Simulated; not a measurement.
# Cr8S8Al, r2SCAN: a self-consistent calculation at fixed positions

Program: an electronic-structure code (development build), plane waves with its own PAW datasets. The cell is a crystal's, with a point defect. It was generated, and needn't be a real material.

## Input

Lengths are in Å, energies in eV and positions fractional. Keys for the starting density, mixing and convergence are left out.

```yaml
crystal:
  lattice:
    - [3.405029, -0.067482, -5.712011]
    - [-3.448715, 5.9489, 0.043862]
    - [3.360501, -0.008671, 5.685329]
  atoms:
    - { symbol: Cr, position: [0.991537, 0.999455, 0.020569] }
    - { symbol: Cr, position: [0.989841, 0.497771, 0.017513] }
    - { symbol: Cr, position: [0.499718, 0.017496, 0.494763] }
    - { symbol: Cr, position: [0.492953, 0.499403, 0.55256] }
    - { symbol: Cr, position: [0.267668, 0.991536, 0.774786] }
    - { symbol: Cr, position: [0.277759, 0.504275, 0.776194] }
    - { symbol: Cr, position: [0.764067, 0.000644, 0.22774] }
    - { symbol: Cr, position: [0.726526, 0.528123, 0.245901] }
    - { symbol: S, position: [0.070504, 0.354932, 0.294063] }
    - { symbol: S, position: [0.042285, 0.835612, 0.290143] }
    - { symbol: S, position: [0.536293, 0.33399, 0.796041] }
    - { symbol: S, position: [0.53831, 0.858963, 0.780585] }
    - { symbol: S, position: [0.428495, 0.161864, 0.199646] }
    - { symbol: S, position: [0.452723, 0.653258, 0.20958] }
    - { symbol: S, position: [0.002735, 0.19378, 0.709119] }
    - { symbol: S, position: [0.993799, 0.664819, 0.736101] }
    - { symbol: Al, position: [0.815767, 0.317846, 0.52027] }
kpoints:
  mp_grid: { grid: [4, 3, 4], shift: [0.0, 0.0, 0.0] }
magnetization:
  spin_polarized: false
scf:
  occupations: { method: cold, width: 0.0171 }
  lower_state_search: "off"
hamiltonian:
  pseudopotentials: { kind: paw }
  xc: r2scan
total_charge: -1
basis:
  ecutwfc: 500
```

## Result

- Free energy: -34831.3656 eV per cell, -2048.9039 eV per atom (its zero depends on the PAW datasets)
- Energy extrapolated to zero smearing: -34831.3653 eV per cell
- Valence electrons: 164
- k-points at the start of the run: 26
- Spin: not polarised

Electrons near each atom are the smooth valence density's integral over a sphere (radii in Å: Cr 1.40, S 1.32, Al 1.40). The spheres may overlap, only waves up to 11 Å⁻¹ are summed, and the values aren't ionic charges.

| Atom | Electrons |
|---|---|
| Cr 1 | 13.76 |
| Cr 2 | 13.85 |
| Cr 3 | 13.73 |
| Cr 4 | 13.92 |
| Cr 5 | 13.83 |
| Cr 6 | 14.14 |
| Cr 7 | 13.76 |
| Cr 8 | 13.77 |
| S 9 | 5.80 |
| S 10 | 5.77 |
| S 11 | 5.89 |
| S 12 | 5.82 |
| S 13 | 5.90 |
| S 14 | 5.73 |
| S 15 | 6.00 |
| S 16 | 5.84 |
| Al 17 | 4.22 |

Long-wave Fourier components of the smooth valence density, as its integral over the cell times exp(-iG·r), in electrons:

| h k l | d, Å | Re | Im |
|---|---|---|---|
| 0 1 0 | 5.910 | -1.63 | -0.88 |
| 1 0 -1 | 5.698 | -1.30 | 7.77 |
| 1 -1 0 | 5.285 | 2.95 | -0.30 |
| 0 1 -1 | 5.234 | -0.76 | 7.38 |
| 1 0 0 | 5.183 | -3.18 | -1.68 |
| 0 0 1 | 5.176 | 5.36 | 0.90 |
| 1 -1 -1 | 4.123 | 1.78 | 3.88 |
| 1 1 -1 | 4.081 | -0.39 | -2.97 |
| 1 -1 1 | 3.382 | 1.62 | -1.76 |
| 1 -2 0 | 3.303 | -7.19 | -2.71 |
| 0 2 -1 | 3.280 | 11.2 | 1.30 |
| 0 1 1 | 3.237 | 2.33 | -1.64 |
| 1 1 0 | 3.229 | 0.93 | 1.14 |
| 2 -1 -1 | 3.216 | -8.62 | 3.02 |

This state isn't known to be the ground state.
